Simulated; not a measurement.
# Sm2O2Cl2, PBE: a self-consistent calculation at fixed positions

Program: an electronic-structure code (development build), plane waves with its own PAW datasets. The cell matches entry 9009181 of the Crystallography Open Database, at 1.026 times its volume per atom.

## Input

Lengths are in Å, energies in eV and positions fractional. Keys for the starting density, mixing and convergence are left out.

```yaml
crystal:
  lattice:
    - [4.0168546, 0.0, 0.0]
    - [0.0, 4.0168546, 0.0]
    - [0.0, 0.0, 6.77982917]
  atoms:
    - { symbol: Sm, position: [0.0, 0.5, 0.17] }
    - { symbol: Sm, position: [0.5, 0.0, 0.83] }
    - { symbol: O, position: [0.0, 0.0, 0.0] }
    - { symbol: O, position: [0.5, 0.5, 0.0] }
    - { symbol: Cl, position: [0.0, 0.5, 0.63] }
    - { symbol: Cl, position: [0.5, 0.0, 0.37] }
kpoints:
  mp_grid: { grid: [5, 5, 3], shift: [0.5, 0.5, 0.0] }
magnetization:
  spin_polarized: true
scf:
  occupations: { method: fermi_dirac }
hamiltonian:
  pseudopotentials: { kind: paw }
  xc: pbe
total_charge: 1
basis:
  ecutwfc: 420
```

## Result

- Free energy: -19803.2697 eV per cell, -3300.5450 eV per atom (its zero depends on the PAW datasets)
- Energy extrapolated to zero smearing: -19803.1038 eV per cell
- Valence electrons: 57
- k-points at the start of the run: 38 (the crystal's symmetry wasn't imposed)
- Spin: collinear
- Total spin moment of the cell: about 9.0 μB

Electrons near each atom are the smooth valence density's integral over a sphere (radii in Å: Sm 1.40, O 0.95, Cl 1.28). The spheres may overlap, only waves up to 11 Å⁻¹ are summed, and the values aren't ionic charges. The spin moments are the program's own, from other spheres that don't overlap.

| Atom | Electrons | Spin moment, μB |
|---|---|---|
| Sm 1 | 13.54 | 4.83 |
| Sm 2 | 13.54 | 4.83 |
| O 3 | 5.62 | -0.32 |
| O 4 | 5.62 | -0.32 |
| Cl 5 | 6.11 | -0.18 |
| Cl 6 | 6.11 | -0.18 |

Long-wave Fourier components of the smooth valence density, as its integral over the cell times exp(-iG·r), in electrons:

| h k l | d, Å | Re | Im |
|---|---|---|---|
| 0 0 1 | 6.780 | 16.2 | 0.00 |
| 0 1 1 | 3.456 | 0.01 | 10.9 |
| 0 1 -1 | 3.456 | -0.01 | -10.9 |
| 1 0 1 | 3.456 | 0.00 | -10.9 |
| 1 0 -1 | 3.456 | 0.00 | 10.9 |
| 0 0 2 | 3.390 | -1.04 | 0.00 |
| 1 1 0 | 2.840 | -14.0 | 0.02 |
| 1 -1 0 | 2.840 | -14.0 | -0.01 |
| 1 1 1 | 2.620 | 4.76 | 0.00 |
| 1 1 -1 | 2.620 | 4.76 | 0.00 |
| 1 -1 1 | 2.620 | 4.76 | 0.00 |
| 1 -1 -1 | 2.620 | 4.76 | 0.00 |
| 0 1 2 | 2.591 | 0.00 | 17.9 |
| 0 1 -2 | 2.591 | 0.00 | -17.9 |

This state isn't known to be the ground state. An open f shell has many self-consistent states, and a run often ends in a higher one.
